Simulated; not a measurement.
# RbIRu3, a composed functional: a self-consistent calculation at fixed positions

Program: an electronic-structure code (development build), plane waves with its own PAW datasets. The cell is a known structure type with other elements put in, at an estimated volume. It was generated, and needn't be a real material.

## Input

Lengths are in Å, energies in eV and positions fractional. Keys for the starting density, mixing and convergence are left out.

```yaml
crystal:
  lattice:
    - [4.767857, 0.0, 0.0]
    - [0.0, 4.767857, 0.0]
    - [0.0, 0.0, 4.767857]
  atoms:
    - { symbol: Rb, position: [0.0, 0.0, 0.0] }
    - { symbol: I, position: [0.5, 0.5, 0.5] }
    - { symbol: Ru, position: [0.5, 0.5, 0.0] }
    - { symbol: Ru, position: [0.0, 0.5, 0.5] }
    - { symbol: Ru, position: [0.5, 0.0, 0.5] }
kpoints:
  mp_grid: { grid: [2, 2, 2], shift: [0, 0, 0] }
magnetization:
  spin_polarized: false
scf:
  occupations: { method: fermi_dirac }
hamiltonian:
  pseudopotentials: { kind: paw }
  xc:
    exchange: pbe
    correlation: pbe
    exx: { coeff: 0.38, omega: 0.253 }
basis:
  ecutwfc: 420
```

## Result

The hybrid ran on the mesh above. Its free energy and density were then corrected to a 4×4×4 mesh, by adding the change that a PBE run showed between the two meshes.

- Free energy: -28426.1801 eV per cell, -5685.2360 eV per atom (its zero depends on the PAW datasets)
- Valence electrons: 74
- k-points at the start of the run: 4
- Spin: not polarised

Electrons near each atom are the smooth valence density's integral over a sphere (radii in Å: Rb 1.40, I 1.40, Ru 1.40). The spheres may overlap, only waves up to 11 Å⁻¹ are summed, and the values aren't ionic charges.

| Atom | Electrons |
|---|---|
| Rb 1 | 7.55 |
| I 2 | 16.03 |
| Ru 3 | 15.26 |
| Ru 4 | 15.26 |
| Ru 5 | 15.26 |

Long-wave Fourier components of the smooth valence density, as its integral over the cell times exp(-iG·r), in electrons:

| h k l | d, Å | Re | Im |
|---|---|---|---|
| 0 0 1 | 4.768 | -19.8 | 0.00 |
| 0 1 0 | 4.768 | -19.8 | 0.00 |
| 1 0 0 | 4.768 | -19.8 | 0.00 |
| 0 1 1 | 3.371 | 4.98 | 0.00 |
| 0 1 -1 | 3.371 | 4.98 | 0.00 |
| 1 0 1 | 3.371 | 4.98 | 0.00 |
| 1 0 -1 | 3.371 | 4.98 | 0.00 |
| 1 1 0 | 3.371 | 4.98 | 0.00 |
| 1 -1 0 | 3.371 | 4.98 | 0.00 |
| 1 1 1 | 2.753 | 21.2 | 0.00 |
| 1 1 -1 | 2.753 | 21.2 | 0.00 |
| 1 -1 1 | 2.753 | 21.2 | 0.00 |
| 1 -1 -1 | 2.753 | 21.2 | 0.00 |
| 0 0 2 | 2.384 | 33.5 | 0.00 |

This state isn't known to be the ground state.
